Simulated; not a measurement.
# Ta2O8Tm2, r2SCAN: a self-consistent calculation at fixed positions

Program: an electronic-structure code (development build), plane waves with its own PAW datasets. The cell is a known structure type with other elements put in, at an estimated volume. It was generated, and needn't be a real material.

## Input

Lengths are in Å, energies in eV and positions fractional. Keys for the starting density, mixing and convergence are left out.

```yaml
crystal:
  lattice:
    - [5.23612831, 0.0, 0.0]
    - [0.0, 5.38277148, 0.0]
    - [-0.58858528, 0.0, 5.01793368]
  atoms:
    - { symbol: Ta, position: [0.25, 0.3086, 0.0] }
    - { symbol: Ta, position: [0.75, 0.6914, 0.0] }
    - { symbol: O, position: [0.4943, 0.4363, 0.2708] }
    - { symbol: O, position: [0.0057, 0.4363, 0.7292] }
    - { symbol: O, position: [0.5057, 0.5637, 0.7292] }
    - { symbol: O, position: [0.9943, 0.5637, 0.2708] }
    - { symbol: O, position: [0.1031, 0.0862, 0.2539] }
    - { symbol: O, position: [0.3969, 0.0862, 0.7461] }
    - { symbol: O, position: [0.8969, 0.9138, 0.7461] }
    - { symbol: O, position: [0.6031, 0.9138, 0.2539] }
    - { symbol: Tm, position: [0.25, 0.7651, 0.5] }
    - { symbol: Tm, position: [0.75, 0.2349, 0.5] }
kpoints:
  mp_grid: { grid: [4, 4, 4], shift: [0.5, 0.0, 0.0] }
magnetization:
  spin_polarized: false
scf:
  occupations: { method: fermi_dirac }
  lower_state_search: standard
hamiltonian:
  pseudopotentials: { kind: paw }
  xc: r2scan
basis:
  ecutwfc: 500
```

## Result

- Free energy: -50295.3316 eV per cell, -4191.2776 eV per atom (its zero depends on the PAW datasets)
- Energy extrapolated to zero smearing: -50294.9772 eV per cell
- Valence electrons: 120
- k-points at the start of the run: 24
- Spin: not polarised

Electrons near each atom are the smooth valence density's integral over a sphere (radii in Å: Ta 1.40, O 0.95, Tm 1.40). The spheres may overlap, only waves up to 11 Å⁻¹ are summed, and the values aren't ionic charges.

| Atom | Electrons |
|---|---|
| Ta 1 | 11.76 |
| Ta 2 | 11.76 |
| O 3 | 5.91 |
| O 4 | 5.91 |
| O 5 | 5.91 |
| O 6 | 5.91 |
| O 7 | 5.74 |
| O 8 | 5.74 |
| O 9 | 5.74 |
| O 10 | 5.74 |
| Tm 11 | 21.29 |
| Tm 12 | 21.29 |

Long-wave Fourier components of the smooth valence density, as its integral over the cell times exp(-iG·r), in electrons:

| h k l | d, Å | Re | Im |
|---|---|---|---|
| 0 1 0 | 5.383 | -4.59 | 0.00 |
| 0 0 1 | 5.018 | -23.1 | 0.00 |
| 1 1 0 | 3.740 | 13.3 | 0.00 |
| 1 -1 0 | 3.740 | -13.3 | 0.00 |
| 0 1 1 | 3.670 | -6.80 | 0.00 |
| 0 1 -1 | 3.670 | -6.80 | 0.00 |
| 1 1 -1 | 3.127 | -43.8 | 0.00 |
| 1 -1 -1 | 3.127 | 43.8 | 0.00 |
| 1 1 1 | 2.885 | -42.2 | 0.00 |
| 1 -1 1 | 2.885 | 42.2 | 0.00 |
| 0 2 0 | 2.691 | -17.6 | 0.00 |
| 2 0 0 | 2.600 | -18.7 | 0.00 |
| 0 0 2 | 2.509 | 6.89 | 0.00 |
| 2 0 -1 | 2.427 | 29.2 | 0.00 |

This state isn't known to be the ground state.
